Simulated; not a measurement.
# Pt2CdSr2, PBE: a self-consistent calculation at fixed positions

Program: an electronic-structure code (development build), plane waves with its own PAW datasets. The cell matches entry 2241454 of the Crystallography Open Database, at 1.039 times its volume per atom.

## Input

Lengths are in Å, energies in eV and positions fractional. Keys for the starting density, mixing and convergence are left out.

```yaml
crystal:
  lattice:
    - [-2.308972, 3.005523, 4.652481]
    - [4.617945, 0.0, 0.0]
    - [2.308972, 3.005523, -4.652481]
  atoms:
    - { symbol: Pt, position: [0.73034, 0.5, 0.73034] }
    - { symbol: Pt, position: [0.26966, 0.5, 0.26966] }
    - { symbol: Cd, position: [0.0, 0.0, 0.0] }
    - { symbol: Sr, position: [0.69995, 0.19995, 0.30005] }
    - { symbol: Sr, position: [0.30005, 0.80005, 0.69995] }
kpoints:
  mp_grid: { grid: [4, 4, 4], shift: [0.5, 0.0, 0.5] }
magnetization:
  spin_polarized: false
scf:
  occupations: { method: gaussian, width: 0.0388 }
  lower_state_search: "off"
hamiltonian:
  pseudopotentials: { kind: paw }
  xc: pbe
basis:
  ecutwfc: 420
```

## Result

- Free energy: -40392.6609 eV per cell, -8078.5322 eV per atom (its zero depends on the PAW datasets)
- Energy extrapolated to zero smearing: -40392.6608 eV per cell
- Valence electrons: 76
- k-points at the start of the run: 17
- Spin: not polarised

Electrons near each atom are the smooth valence density's integral over a sphere (radii in Å: Pt 1.40, Cd 1.40, Sr 1.40). The spheres may overlap, only waves up to 11 Å⁻¹ are summed, and the values aren't ionic charges.

| Atom | Electrons |
|---|---|
| Pt 1 | 16.90 |
| Pt 2 | 16.90 |
| Cd 3 | 18.83 |
| Sr 4 | 8.06 |
| Sr 5 | 8.06 |

Long-wave Fourier components of the smooth valence density, as its integral over the cell times exp(-iG·r), in electrons:

| h k l | d, Å | Re | Im |
|---|---|---|---|
| 0 0 1 | 5.049 | 8.94 | 0.00 |
| 1 0 0 | 5.049 | 8.94 | 0.00 |
| 1 0 -1 | 4.652 | 34.8 | 0.00 |
| 0 1 0 | 4.136 | -7.63 | 0.00 |
| 1 -1 -1 | 4.136 | -7.63 | 0.00 |
| 0 1 1 | 3.662 | 6.85 | 0.00 |
| 1 -1 0 | 3.662 | 6.85 | 0.00 |
| 1 0 1 | 3.006 | 1.65 | 0.00 |
| 1 -1 -2 | 2.878 | 22.8 | 0.00 |
| 2 -1 -1 | 2.878 | 22.8 | 0.00 |
| 0 1 -1 | 2.878 | 22.8 | 0.00 |
| 1 1 0 | 2.878 | 22.8 | 0.00 |
| 1 0 -2 | 2.756 | 16.9 | 0.00 |
| 2 0 -1 | 2.756 | 16.9 | 0.00 |

This state isn't known to be the ground state.
